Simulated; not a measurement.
# HoFe5, PBE: a self-consistent calculation at fixed positions

Program: an electronic-structure code (development build), plane waves with its own PAW datasets. The cell is a known structure type with other elements put in, then strained and with its atoms displaced. It was generated, and needn't be a real material.

## Input

Lengths are in Å, energies in eV and positions fractional. Keys for the starting density, mixing and convergence are left out.

```yaml
crystal:
  lattice:
    - [4.825048, -0.01824, -0.034396]
    - [-2.42832, 4.31385, -0.014377]
    - [-0.028779, -0.030506, 4.114412]
  atoms:
    - { symbol: Ho, position: [0.005859, 0.016943, 0.003765] }
    - { symbol: Fe, position: [0.336517, 0.672625, 0.017467] }
    - { symbol: Fe, position: [0.667877, 0.342895, 0.010905] }
    - { symbol: Fe, position: [0.504816, 0.998546, 0.491816] }
    - { symbol: Fe, position: [0.502147, 0.510218, 0.505797] }
    - { symbol: Fe, position: [0.011759, 0.498844, 0.495664] }
kpoints:
  mp_grid: { grid: [4, 4, 5], shift: [0.0, 0.0, 0.5] }
magnetization:
  spin_polarized: false
scf:
  occupations: { method: fermi_dirac }
  lower_state_search: "off"
hamiltonian:
  pseudopotentials: { kind: paw }
  xc: pbe
basis:
  ecutwfc: 420
```

## Result

- Free energy: -33717.7723 eV per cell, -5619.6287 eV per atom (its zero depends on the PAW datasets)
- Energy extrapolated to zero smearing: -33717.2596 eV per cell
- Valence electrons: 101
- k-points at the start of the run: 42
- Spin: not polarised

Electrons near each atom are the smooth valence density's integral over a sphere (radii in Å: Ho 1.40, Fe 1.40). The spheres may overlap, only waves up to 11 Å⁻¹ are summed, and the values aren't ionic charges.

| Atom | Electrons |
|---|---|
| Ho 1 | 19.06 |
| Fe 2 | 15.93 |
| Fe 3 | 15.86 |
| Fe 4 | 15.94 |
| Fe 5 | 15.99 |
| Fe 6 | 15.99 |

Long-wave Fourier components of the smooth valence density, as its integral over the cell times exp(-iG·r), in electrons:

| h k l | d, Å | Re | Im |
|---|---|---|---|
| 0 1 0 | 4.304 | -10.6 | -0.20 |
| 1 -1 0 | 4.222 | -9.87 | 2.99 |
| 1 0 0 | 4.195 | -10.5 | -0.82 |
| 0 0 1 | 4.114 | 2.92 | -3.32 |
| 0 1 -1 | 2.996 | 12.9 | -1.69 |
| 1 0 -1 | 2.966 | 13.8 | -0.53 |
| 1 -1 -1 | 2.954 | 13.3 | -3.43 |
| 0 1 1 | 2.952 | 13.5 | -1.65 |
| 1 -1 1 | 2.939 | 14.1 | 0.56 |
| 1 0 1 | 2.909 | 12.8 | 0.63 |
| 1 -2 0 | 2.474 | 21.5 | 2.16 |
| 1 1 0 | 2.458 | 21.4 | -2.79 |
| 2 -1 0 | 2.412 | 21.3 | 1.25 |
| 0 2 0 | 2.152 | 28.1 | -2.15 |

This state isn't known to be the ground state.
